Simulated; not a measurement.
# Gd2O2S, a composed functional: a self-consistent calculation at fixed positions

Program: an electronic-structure code (development build), plane waves with its own PAW datasets. The cell matches entry 4004083 of the Crystallography Open Database, at 0.999 times its volume per atom.

## Input

Lengths are in Å, energies in eV and positions fractional. Keys for the starting density, mixing and convergence are left out.

```yaml
crystal:
  lattice:
    - [3.852631, 0.0, 0.0]
    - [-1.926315, 3.336477, 0.0]
    - [0.0, 0.0, 6.664796]
  atoms:
    - { symbol: Gd, position: [0.33333, 0.66666, 0.2783] }
    - { symbol: Gd, position: [0.66666, 0.33333, 0.7217] }
    - { symbol: O, position: [0.33333, 0.66666, 0.642] }
    - { symbol: O, position: [0.66666, 0.33333, 0.358] }
    - { symbol: S, position: [0.0, 0.0, 0.0] }
kpoints:
  mp_grid: { grid: [5, 5, 3], shift: [0.0, 0.0, 0.0] }
magnetization:
  spin_polarized: false
scf:
  occupations: { method: fermi_dirac, width: 0.0369 }
  lower_state_search: standard
hamiltonian:
  pseudopotentials: { kind: paw }
  xc: { exchange: r2scan, correlation: pbesol }
basis:
  ecutwfc: 500
```

## Result

- Free energy: -20758.2775 eV per cell, -4151.6555 eV per atom (its zero depends on the PAW datasets)
- Energy extrapolated to zero smearing: -20758.2567 eV per cell
- Valence electrons: 54
- k-points at the start of the run: 38 (the crystal's symmetry wasn't imposed)
- Spin: not polarised

Electrons near each atom are the smooth valence density's integral over a sphere (radii in Å: Gd 1.40, O 0.95, S 1.32). The spheres may overlap, only waves up to 11 Å⁻¹ are summed, and the values aren't ionic charges.

| Atom | Electrons |
|---|---|
| Gd 1 | 15.79 |
| Gd 2 | 15.79 |
| O 3 | 5.75 |
| O 4 | 5.75 |
| S 5 | 5.47 |

Long-wave Fourier components of the smooth valence density, as its integral over the cell times exp(-iG·r), in electrons:

| h k l | d, Å | Re | Im |
|---|---|---|---|
| 0 0 1 | 6.665 | -7.52 | 0.00 |
| 0 1 0 | 3.337 | -13.1 | 0.00 |
| 1 0 0 | 3.337 | -13.1 | 0.00 |
| 1 -1 0 | 3.337 | -13.1 | 0.00 |
| 0 0 2 | 3.332 | -20.2 | 0.00 |
| 0 1 1 | 2.983 | 19.0 | 0.00 |
| 0 1 -1 | 2.983 | -4.13 | 0.00 |
| 1 0 1 | 2.983 | -4.13 | 0.00 |
| 1 0 -1 | 2.983 | 19.0 | 0.00 |
| 1 -1 1 | 2.983 | 19.0 | 0.00 |
| 1 -1 -1 | 2.983 | -4.13 | 0.00 |
| 0 1 2 | 2.358 | 11.4 | 0.00 |
| 0 1 -2 | 2.358 | 8.63 | 0.00 |
| 1 0 2 | 2.358 | 8.63 | 0.00 |

This state isn't known to be the ground state.
